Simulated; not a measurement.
# PrSb, a composed functional: a self-consistent calculation at fixed positions

Program: an electronic-structure code (development build), plane waves with its own PAW datasets. The cell is a known structure type with other elements put in, at an estimated volume. It was generated, and needn't be a real material.

## Input

Lengths are in Å, energies in eV and positions fractional. Keys for the starting density, mixing and convergence are left out.

```yaml
crystal:
  lattice:
    - [0.0, 3.203632, 3.203632]
    - [3.203632, 0.0, 3.203632]
    - [3.203632, 3.203632, 0.0]
  atoms:
    - { symbol: Pr, position: [0.0, 0.0, 0.0] }
    - { symbol: Sb, position: [0.5, 0.5, 0.5] }
kpoints:
  mp_grid: { grid: [5, 5, 5], shift: [0.0, 0.0, 0.0] }
magnetization:
  spin_polarized: false
scf:
  occupations: { method: fermi_dirac, width: 0.0168 }
  lower_state_search: "off"
hamiltonian:
  pseudopotentials: { kind: paw }
  xc: { exchange: { b88: 0.46, slater: 0.54 }, correlation: pbe }
basis:
  ecutwfc: 420
```

## Result

- Free energy: -13195.1995 eV per cell, -6597.5997 eV per atom (its zero depends on the PAW datasets)
- Energy extrapolated to zero smearing: -13195.1838 eV per cell
- Valence electrons: 28
- k-points at the start of the run: 10
- Spin: not polarised

Electrons near each atom are the smooth valence density's integral over a sphere (radii in Å: Pr 1.40, Sb 1.40). The spheres may overlap, only waves up to 11 Å⁻¹ are summed, and the values aren't ionic charges.

| Atom | Electrons |
|---|---|
| Pr 1 | 10.34 |
| Sb 2 | 13.21 |

Long-wave Fourier components of the smooth valence density, as its integral over the cell times exp(-iG·r), in electrons:

| h k l | d, Å | Re | Im |
|---|---|---|---|
| 0 0 1 | 3.699 | -3.26 | 0.00 |
| 0 1 0 | 3.699 | -3.26 | 0.00 |
| 1 0 0 | 3.699 | -3.26 | 0.00 |
| 1 1 1 | 3.699 | -3.26 | 0.00 |
| 0 1 1 | 3.204 | 15.4 | 0.00 |
| 1 0 1 | 3.204 | 15.4 | 0.00 |
| 1 1 0 | 3.204 | 15.4 | 0.00 |
| 0 1 -1 | 2.265 | 10.1 | 0.00 |
| 1 0 -1 | 2.265 | 10.1 | 0.00 |
| 1 1 2 | 2.265 | 10.1 | 0.00 |
| 1 -1 0 | 2.265 | 10.1 | 0.00 |
| 1 2 1 | 2.265 | 10.1 | 0.00 |
| 2 1 1 | 2.265 | 10.1 | 0.00 |
| 0 1 2 | 1.932 | -3.34 | 0.00 |

This state isn't known to be the ground state.
